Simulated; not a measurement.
# CeNi2Si2, a composed functional +U: a self-consistent calculation at fixed positions

Program: an electronic-structure code (development build), plane waves with its own PAW datasets. The cell is a known structure type with other elements put in, at an estimated volume. It was generated, and needn't be a real material.

## Input

Lengths are in Å, energies in eV and positions fractional. Keys for the starting density, mixing and convergence are left out.

```yaml
crystal:
  lattice:
    - [0.0, 3.975972, 0.0]
    - [3.975972, 0.0, 0.0]
    - [1.987986, 1.987986, -4.763309]
  atoms:
    - { symbol: Ce, position: [0.0, 0.0, 0.0] }
    - { symbol: Ni, position: [0.75, 0.25, 0.5] }
    - { symbol: Ni, position: [0.25, 0.75, 0.5] }
    - { symbol: Si, position: [0.368, 0.368, 0.264] }
    - { symbol: Si, position: [0.632, 0.632, 0.736] }
kpoints:
  mp_grid: { grid: [5, 5, 4], shift: [0.5, 0.5, 0.5] }
magnetization:
  spin_polarized: false
scf:
  occupations: { method: methfessel_paxton, width: 0.0616 }
hamiltonian:
  pseudopotentials: { kind: paw }
  xc: { exchange: r2scan, correlation: pbe }
  hubbard:
    projectors: all-electron-ortho-atomic
    sites: [{ species: Ni, l: d, u_eff: 4.21 }]
basis:
  ecutwfc: 500
```

## Result

- Free energy: -19556.3103 eV per cell, -3911.2621 eV per atom (its zero depends on the PAW datasets)
- Energy extrapolated to zero smearing: -19556.3097 eV per cell
- Valence electrons: 56
- k-points at the start of the run: 30
- Spin: not polarised

Electrons near each atom are the smooth valence density's integral over a sphere (radii in Å: Ce 1.40, Ni 1.38, Si 1.40). The spheres may overlap, only waves up to 11 Å⁻¹ are summed, and the values aren't ionic charges.

| Atom | Electrons |
|---|---|
| Ce 1 | 9.32 |
| Ni 2 | 18.16 |
| Ni 3 | 18.16 |
| Si 4 | 3.78 |
| Si 5 | 3.78 |

Eigenvalues of the Hubbard occupation matrices (for one spin):

- Ni 2 3d: 0.89 0.89 0.90 0.90 0.92
- Ni 3 3d: 0.89 0.89 0.90 0.90 0.92

Long-wave Fourier components of the smooth valence density, as its integral over the cell times exp(-iG·r), in electrons:

| h k l | d, Å | Re | Im |
|---|---|---|---|
| 0 0 1 | 4.763 | -24.6 | 0.00 |
| 0 1 0 | 3.669 | 3.71 | 0.00 |
| 0 1 1 | 3.669 | 3.71 | 0.00 |
| 1 0 0 | 3.669 | 3.71 | 0.00 |
| 1 0 1 | 3.669 | 3.71 | 0.00 |
| 1 1 1 | 2.811 | -21.0 | 0.00 |
| 1 -1 0 | 2.811 | -21.0 | 0.00 |
| 0 1 2 | 2.481 | 3.80 | 0.00 |
| 0 1 -1 | 2.481 | 3.80 | 0.00 |
| 1 0 2 | 2.481 | 3.80 | 0.00 |
| 1 0 -1 | 2.481 | 3.80 | 0.00 |
| 1 1 0 | 2.421 | 27.0 | 0.00 |
| 1 1 2 | 2.421 | 27.0 | 0.00 |
| 1 -1 1 | 2.421 | 27.0 | 0.00 |

This state isn't known to be the ground state.
